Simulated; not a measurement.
# Cl2O8Pd4As2, a composed functional: a self-consistent calculation at fixed positions

Program: an electronic-structure code (development build), plane waves with its own PAW datasets. The cell is a known structure type with other elements put in, at an estimated volume. It was generated, and needn't be a real material.

## Input

Lengths are in Å, energies in eV and positions fractional. Keys for the starting density, mixing and convergence are left out.

```yaml
crystal:
  lattice:
    - [7.017828, 0.0, 0.0]
    - [0.0, 6.72393, 0.0]
    - [-0.098313, 0.0, 5.028977]
  atoms:
    - { symbol: Cl, position: [0.2426, 0.25, 0.8376] }
    - { symbol: Cl, position: [0.7574, 0.75, 0.1624] }
    - { symbol: O, position: [0.199, 0.5454, 0.3062] }
    - { symbol: O, position: [0.801, 0.0454, 0.6938] }
    - { symbol: O, position: [0.801, 0.4546, 0.6938] }
    - { symbol: O, position: [0.199, 0.9546, 0.3062] }
    - { symbol: Pd, position: [0.0, 0.0, 0.0] }
    - { symbol: Pd, position: [0.0, 0.5, 0.0] }
    - { symbol: O, position: [0.4496, 0.75, 0.6697] }
    - { symbol: O, position: [0.5504, 0.25, 0.3303] }
    - { symbol: O, position: [0.0636, 0.75, 0.7582] }
    - { symbol: O, position: [0.9364, 0.25, 0.2418] }
    - { symbol: Pd, position: [0.2735, 0.25, 0.3538] }
    - { symbol: Pd, position: [0.7265, 0.75, 0.6462] }
    - { symbol: As, position: [0.2471, 0.75, 0.5085] }
    - { symbol: As, position: [0.7529, 0.25, 0.4915] }
kpoints:
  mp_grid: { grid: [3, 3, 4], shift: [0.5, 0.5, 0.0] }
magnetization:
  spin_polarized: false
scf:
  occupations: { method: fermi_dirac, width: 0.062 }
  lower_state_search: "off"
hamiltonian:
  pseudopotentials: { kind: paw }
  xc: { exchange: { pbe: 0.75, rpw86: 0.25 }, correlation: lyp }
basis:
  ecutwfc: 420
```

## Result

- Free energy: -44367.2395 eV per cell, -2772.9525 eV per atom (its zero depends on the PAW datasets)
- Energy extrapolated to zero smearing: -44367.1518 eV per cell
- Valence electrons: 164
- k-points at the start of the run: 14
- Spin: not polarised

Electrons near each atom are the smooth valence density's integral over a sphere (radii in Å: Cl 1.28, O 0.95, Pd 1.40, As 1.40). The spheres may overlap, only waves up to 11 Å⁻¹ are summed, and the values aren't ionic charges.

| Atom | Electrons |
|---|---|
| Cl 1 | 6.28 |
| Cl 2 | 6.28 |
| O 3 | 5.76 |
| O 4 | 5.76 |
| O 5 | 5.76 |
| O 6 | 5.76 |
| Pd 7 | 17.34 |
| Pd 8 | 17.34 |
| O 9 | 5.84 |
| O 10 | 5.84 |
| O 11 | 5.69 |
| O 12 | 5.69 |
| Pd 13 | 17.41 |
| Pd 14 | 17.41 |
| As 15 | 16.32 |
| As 16 | 16.32 |

Long-wave Fourier components of the smooth valence density, as its integral over the cell times exp(-iG·r), in electrons:

| h k l | d, Å | Re | Im |
|---|---|---|---|
| 1 0 0 | 7.016 | 35.7 | 0.00 |
| 0 0 1 | 5.029 | -19.3 | 0.00 |
| 1 1 0 | 4.855 | -2.34 | 0.00 |
| 1 -1 0 | 4.855 | 2.34 | 0.00 |
| 1 0 -1 | 4.126 | 57.0 | 0.00 |
| 1 0 1 | 4.050 | 9.03 | 0.00 |
| 0 1 1 | 4.027 | -28.8 | 0.00 |
| 0 1 -1 | 4.027 | 28.8 | 0.00 |
| 1 1 -1 | 3.517 | -17.5 | 0.00 |
| 1 -1 -1 | 3.517 | 17.5 | 0.00 |
| 2 0 0 | 3.508 | -29.5 | 0.00 |
| 1 1 1 | 3.469 | -9.03 | 0.00 |
| 1 -1 1 | 3.469 | 9.03 | 0.00 |
| 0 2 0 | 3.362 | -31.9 | 0.00 |

This state isn't known to be the ground state.
